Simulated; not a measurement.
# SnMnF6, PBE: a self-consistent calculation at fixed positions

Program: an electronic-structure code (development build), plane waves with its own PAW datasets. The cell is strained, with displaced atoms. It was generated, and needn't be a real material.

## Input

Lengths are in Å, energies in eV and positions fractional. Keys for the starting density, mixing and convergence are left out.

```yaml
crystal:
  lattice:
    - [2.677003, 4.632865, 2.6e-05]
    - [-2.672604, 4.630326, 0.00101]
    - [-0.002323, -3.08721, 4.684968]
  atoms:
    - { symbol: Sn, position: [0.987572, 0.004382, 0.985739] }
    - { symbol: Mn, position: [0.470386, 0.499569, 0.456242] }
    - { symbol: F, position: [0.431153, 0.812881, 0.240892] }
    - { symbol: F, position: [0.045828, 0.396339, 0.250835] }
    - { symbol: F, position: [0.825005, 0.024606, 0.248953] }
    - { symbol: F, position: [0.559492, 0.198713, 0.713851] }
    - { symbol: F, position: [0.958417, 0.586906, 0.737495] }
    - { symbol: F, position: [0.184065, 0.946017, 0.714004] }
kpoints:
  mp_grid: { grid: [4, 4, 4], shift: [0.5, 0.0, 0.5] }
magnetization:
  spin_polarized: false
scf:
  occupations: { method: fermi_dirac }
  lower_state_search: "off"
hamiltonian:
  pseudopotentials: { kind: paw }
  xc: pbe
basis:
  ecutwfc: 420
```

## Result

- Free energy: -14770.4750 eV per cell, -1846.3094 eV per atom (its zero depends on the PAW datasets)
- Energy extrapolated to zero smearing: -14770.3191 eV per cell
- Valence electrons: 71
- k-points at the start of the run: 32
- Spin: not polarised

Electrons near each atom are the smooth valence density's integral over a sphere (radii in Å: Sn 1.40, Mn 1.40, F 0.96). The spheres may overlap, only waves up to 11 Å⁻¹ are summed, and the values aren't ionic charges.

| Atom | Electrons |
|---|---|
| Sn 1 | 12.49 |
| Mn 2 | 13.55 |
| F 3 | 6.65 |
| F 4 | 6.69 |
| F 5 | 6.68 |
| F 6 | 6.64 |
| F 7 | 6.66 |
| F 8 | 6.66 |

Long-wave Fourier components of the smooth valence density, as its integral over the cell times exp(-iG·r), in electrons:

| h k l | d, Å | Re | Im |
|---|---|---|---|
| 0 0 1 | 4.685 | -4.47 | -2.71 |
| 1 0 0 | 4.401 | 4.14 | -2.13 |
| 0 1 0 | 4.399 | 4.25 | 0.15 |
| 1 1 -1 | 4.399 | 4.45 | -0.64 |
| 1 0 -1 | 3.869 | 18.0 | -0.26 |
| 1 1 0 | 3.868 | 17.5 | 2.68 |
| 0 1 -1 | 3.866 | 17.8 | -2.01 |
| 0 1 1 | 2.800 | 17.3 | 2.93 |
| 1 0 1 | 2.800 | 18.7 | 5.81 |
| 1 1 -2 | 2.799 | 19.5 | -3.34 |
| 2 1 -1 | 2.675 | 0.39 | 3.01 |
| 1 -1 0 | 2.675 | 5.14 | 2.26 |
| 1 2 -1 | 2.673 | 3.88 | -2.43 |
| 1 0 -2 | 2.404 | -5.41 | 1.90 |

This state isn't known to be the ground state.
